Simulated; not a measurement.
# TlS2Cr, r2SCAN with spin-orbit coupling: a self-consistent calculation at fixed positions

Program: an electronic-structure code (development build), plane waves with its own PAW datasets. The cell is strained, with displaced atoms. It was generated, and needn't be a real material.

## Input

Lengths are in Å, energies in eV and positions fractional. Keys for the starting density, mixing and convergence are left out.

```yaml
crystal:
  lattice:
    - [3.484931, -0.030818, 0.024923]
    - [-1.769155, 3.019915, -0.066339]
    - [-1.699892, 0.888426, 7.264018]
  atoms:
    - { symbol: Tl, position: [0.176882, 0.846429, 0.510302] }
    - { symbol: S, position: [0.40866, 0.637886, 0.157616] }
    - { symbol: Cr, position: [0.96634, 0.962061, 0.995354], spin: 3, spin_axis: [-0.22626, 0.11825, 0.96686] }
    - { symbol: S, position: [0.654616, 0.427791, 0.814394] }
kpoints:
  mp_grid: { grid: [6, 6, 3], shift: [0.0, 0.0, 0.5] }
magnetization:
  noncollinear: true
  spin_orbit: true
scf:
  occupations: { method: fermi_dirac }
hamiltonian:
  pseudopotentials: { kind: paw_fr }
  xc: r2scan
basis:
  ecutwfc: 500
```

## Result

- Free energy: -16621.1150 eV per cell, -4155.2788 eV per atom (its zero depends on the PAW datasets)
- Energy extrapolated to zero smearing: -16621.1043 eV per cell
- Valence electrons: 39
- k-points at the start of the run: 108
- Spin: spinor wavefunctions
- Total spin moment of the cell: about (-0.7, 0.3, 2.9) μB

Electrons near each atom are the smooth valence density's integral over a sphere (radii in Å: Tl 1.40, S 1.32, Cr 1.40). The spheres may overlap, only waves up to 11 Å⁻¹ are summed, and the values aren't ionic charges. The spin moments are the program's own, under a smooth weight round each atom that overlaps its neighbours', so an atom can show some of a neighbour's spin and they needn't add up to the total.

| Atom | Electrons | Spin moment (x, y, z), μB |
|---|---|---|
| Tl 1 | 11.23 | 0.00, 0.00, 0.01 |
| S 2 | 5.54 | -0.01, 0.01, 0.05 |
| Cr 3 | 13.68 | -0.59, 0.31, 2.52 |
| S 4 | 5.54 | -0.02, 0.01, 0.07 |

Long-wave Fourier components of the smooth valence density, as the integral over the cell of the density times exp(-iG·r), in electrons:

| h k l | d, Å | Re | Im |
|---|---|---|---|
| 0 0 1 | 7.290 | 6.43 | 1.54 |
| 0 0 2 | 3.645 | 14.8 | -1.11 |
| 1 -1 -1 | 2.996 | 8.00 | 6.08 |
| 0 1 0 | 2.989 | 8.88 | 8.77 |
| 1 0 0 | 2.961 | 8.42 | -3.42 |
| 1 -1 0 | 2.949 | 6.69 | -6.20 |
| 1 0 -1 | 2.890 | 6.98 | 7.03 |
| 0 1 1 | 2.870 | 5.46 | -2.88 |
| 0 1 -1 | 2.672 | 1.60 | -2.20 |
| 1 -1 -2 | 2.622 | 2.67 | -5.60 |
| 1 0 1 | 2.618 | 2.14 | 7.97 |
| 1 -1 1 | 2.530 | 14.8 | 5.12 |
| 1 0 -2 | 2.476 | 14.2 | -4.56 |
| 0 1 2 | 2.436 | 14.4 | 6.26 |

This state isn't known to be the ground state.
